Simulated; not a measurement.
# Mg2Sb2Sr, a composed functional: a self-consistent calculation at fixed positions

Program: an electronic-structure code (development build), plane waves with its own PAW datasets. The cell is strained, with displaced atoms. It was generated, and needn't be a real material.

## Input

Lengths are in Å, energies in eV and positions fractional. Keys for the starting density, mixing and convergence are left out.

```yaml
crystal:
  lattice:
    - [4.690674, 0.059639, 0.052208]
    - [-2.293688, 4.167716, -0.067079]
    - [0.086976, -0.078823, 7.749755]
  atoms:
    - { symbol: Mg, position: [0.273387, 0.651464, 0.629607] }
    - { symbol: Mg, position: [0.697206, 0.360532, 0.340848] }
    - { symbol: Sb, position: [0.357193, 0.679825, 0.236144] }
    - { symbol: Sb, position: [0.713052, 0.282802, 0.7542] }
    - { symbol: Sr, position: [0.08995, 0.070391, 0.02619] }
kpoints:
  mp_grid: { grid: [3, 3, 1], shift: [0, 0, 0] }
magnetization:
  spin_polarized: false
scf:
  occupations: { method: fermi_dirac }
hamiltonian:
  pseudopotentials: { kind: paw }
  xc:
    exchange: pbe
    correlation: pbe
    exx: { coeff: 0.289, omega: 0.26 }
basis:
  ecutwfc: 420
```

## Result

The hybrid ran on the mesh above. Its free energy and density were then corrected to a 4×4×3 mesh, by adding the change that a PBE run showed between the two meshes.

- Free energy: -20377.6253 eV per cell, -4075.5251 eV per atom (its zero depends on the PAW datasets)
- Valence electrons: 60
- k-points at the start of the run: 5
- Spin: not polarised

Electrons near each atom are the smooth valence density's integral over a sphere (radii in Å: Mg 1.40, Sb 1.40, Sr 1.40). The spheres may overlap, only waves up to 11 Å⁻¹ are summed, and the values aren't ionic charges.

| Atom | Electrons |
|---|---|
| Mg 1 | 8.87 |
| Mg 2 | 8.83 |
| Sb 3 | 13.32 |
| Sb 4 | 13.25 |
| Sr 5 | 8.05 |

Long-wave Fourier components of the smooth valence density, as its integral over the cell times exp(-iG·r), in electrons:

| h k l | d, Å | Re | Im |
|---|---|---|---|
| 0 0 1 | 7.747 | -1.33 | -2.32 |
| 0 1 0 | 4.196 | -11.2 | -3.22 |
| 1 0 0 | 4.138 | -8.05 | -1.53 |
| 1 -1 0 | 4.050 | -18.6 | 3.24 |
| 0 0 2 | 3.874 | -19.5 | -3.94 |
| 0 1 -1 | 3.721 | 0.49 | -5.35 |
| 1 0 1 | 3.665 | -1.03 | 2.42 |
| 0 1 1 | 3.658 | 19.9 | -0.56 |
| 1 0 -1 | 3.635 | 13.3 | -6.73 |
| 1 -1 1 | 3.633 | 14.9 | -6.48 |
| 1 -1 -1 | 3.546 | 6.56 | 6.17 |
| 0 1 -2 | 2.876 | -0.42 | 1.61 |
| 1 0 2 | 2.842 | -3.46 | -7.64 |
| 1 -1 2 | 2.841 | 28.6 | -1.66 |

This state isn't known to be the ground state.
